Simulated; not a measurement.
# F4Hf2, r2SCAN: a self-consistent calculation at fixed positions

Program: an electronic-structure code (development build), plane waves with its own PAW datasets. The cell is a known structure type with other elements put in, then strained and with its atoms displaced. It was generated, and needn't be a real material.

## Input

Lengths are in Å, energies in eV and positions fractional. Keys for the starting density, mixing and convergence are left out.

```yaml
crystal:
  lattice:
    - [-0.051819, 3.791688, 3.634981]
    - [3.578009, -0.058147, 3.641308]
    - [3.442575, 3.662581, 0.077288]
  atoms:
    - { symbol: F, position: [0.575991, 0.665414, 0.679526] }
    - { symbol: F, position: [0.131528, 0.66966, 0.609552] }
    - { symbol: F, position: [0.543536, 0.658009, 0.203503] }
    - { symbol: F, position: [0.61616, 0.114881, 0.664526] }
    - { symbol: Hf, position: [0.090723, 0.899732, 0.97964] }
    - { symbol: Hf, position: [0.248872, 0.27254, 0.242623] }
kpoints:
  mp_grid: { grid: [4, 4, 5], shift: [0.0, 0.0, 0.0] }
magnetization:
  spin_polarized: false
scf:
  occupations: { method: fermi_dirac }
  lower_state_search: "off"
hamiltonian:
  pseudopotentials: { kind: paw }
  xc: r2scan
basis:
  ecutwfc: 500
```

## Result

- Free energy: -34700.5034 eV per cell, -5783.4172 eV per atom (its zero depends on the PAW datasets)
- Energy extrapolated to zero smearing: -34700.4268 eV per cell
- Valence electrons: 80
- k-points at the start of the run: 42
- Spin: not polarised

Electrons near each atom are the smooth valence density's integral over a sphere (radii in Å: F 0.96, Hf 1.40). The spheres may overlap, only waves up to 11 Å⁻¹ are summed, and the values aren't ionic charges.

| Atom | Electrons |
|---|---|
| F 1 | 6.66 |
| F 2 | 6.64 |
| F 3 | 6.63 |
| F 4 | 6.61 |
| Hf 5 | 23.73 |
| Hf 6 | 23.59 |

Long-wave Fourier components of the smooth valence density, as its integral over the cell times exp(-iG·r), in electrons:

| h k l | d, Å | Re | Im |
|---|---|---|---|
| 0 1 0 | 4.266 | 8.58 | 3.91 |
| 1 0 0 | 4.250 | 5.50 | -27.6 |
| 1 1 1 | 4.175 | 11.9 | 16.4 |
| 0 0 1 | 4.057 | 12.1 | -8.46 |
| 1 0 1 | 3.752 | -3.60 | -9.34 |
| 1 1 0 | 3.598 | 3.38 | 3.57 |
| 0 1 1 | 3.532 | -4.66 | 14.7 |
| 1 -1 0 | 2.641 | 19.5 | -7.57 |
| 2 1 1 | 2.624 | 30.9 | -4.90 |
| 0 1 -1 | 2.571 | 28.5 | 0.15 |
| 1 2 1 | 2.552 | 25.2 | 6.25 |
| 1 1 2 | 2.508 | 31.5 | 7.63 |
| 1 0 -1 | 2.491 | 28.2 | -9.46 |
| 2 0 1 | 2.282 | 14.4 | 7.54 |

This state isn't known to be the ground state.
